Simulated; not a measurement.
# Ru, r2SCAN: a self-consistent calculation at fixed positions

Program: an electronic-structure code (development build), plane waves with its own PAW datasets. The cell is a known structure type with other elements put in, then strained and with its atoms displaced. It was generated, and needn't be a real material.

## Input

Lengths are in Å, energies in eV and positions fractional. Keys for the starting density, mixing and convergence are left out.

```yaml
crystal:
  lattice:
    - [0.052148, 2.592981, 0.02168]
    - [2.638554, 0.052148, -0.042309]
    - [1.377512, 1.306085, -2.069811]
  atoms:
    - { symbol: Ru, position: [0.045143, 0.029308, 0.059881] }
kpoints:
  mp_grid: { grid: [8, 8, 9], shift: [0.5, 0.5, 0.5] }
magnetization:
  spin_polarized: false
scf:
  occupations: { method: fermi_dirac }
hamiltonian:
  pseudopotentials: { kind: paw }
  xc: r2scan
basis:
  ecutwfc: 500
```

## Result

- Free energy: -5890.4443 eV per cell, -5890.4443 eV per atom (its zero depends on the PAW datasets)
- Energy extrapolated to zero smearing: -5890.4226 eV per cell
- Valence electrons: 16
- k-points at the start of the run: 288
- Spin: not polarised

Electrons near each atom are the smooth valence density's integral over a sphere (radii in Å: Ru 1.40). The spheres may overlap, only waves up to 11 Å⁻¹ are summed, and the values aren't ionic charges.

| Atom | Electrons |
|---|---|
| Ru 1 | 15.33 |

Long-wave Fourier components of the smooth valence density, as its integral over the cell times exp(-iG·r), in electrons:

| h k l | d, Å | Re | Im |
|---|---|---|---|
| 0 1 1 | 2.253 | 5.83 | -3.66 |
| 1 0 0 | 2.210 | 6.43 | -1.87 |
| 0 1 0 | 2.188 | 6.49 | -1.21 |
| 1 0 1 | 2.176 | 5.17 | -4.01 |
| 0 0 1 | 2.058 | 5.59 | -2.21 |
| 1 1 1 | 1.886 | 3.43 | -3.86 |
| 1 -1 0 | 1.812 | 4.76 | -0.47 |
| 1 1 2 | 1.398 | 0.86 | -2.37 |
| 1 -1 -1 | 1.384 | 2.35 | 0.67 |
| 1 1 0 | 1.383 | 2.17 | -1.10 |
| 1 -1 1 | 1.337 | 1.93 | -1.00 |
| 0 2 1 | 1.318 | 1.53 | -1.41 |
| 2 0 1 | 1.296 | 1.15 | -1.58 |
| 0 1 2 | 1.234 | 0.94 | -1.28 |

This state isn't known to be the ground state.
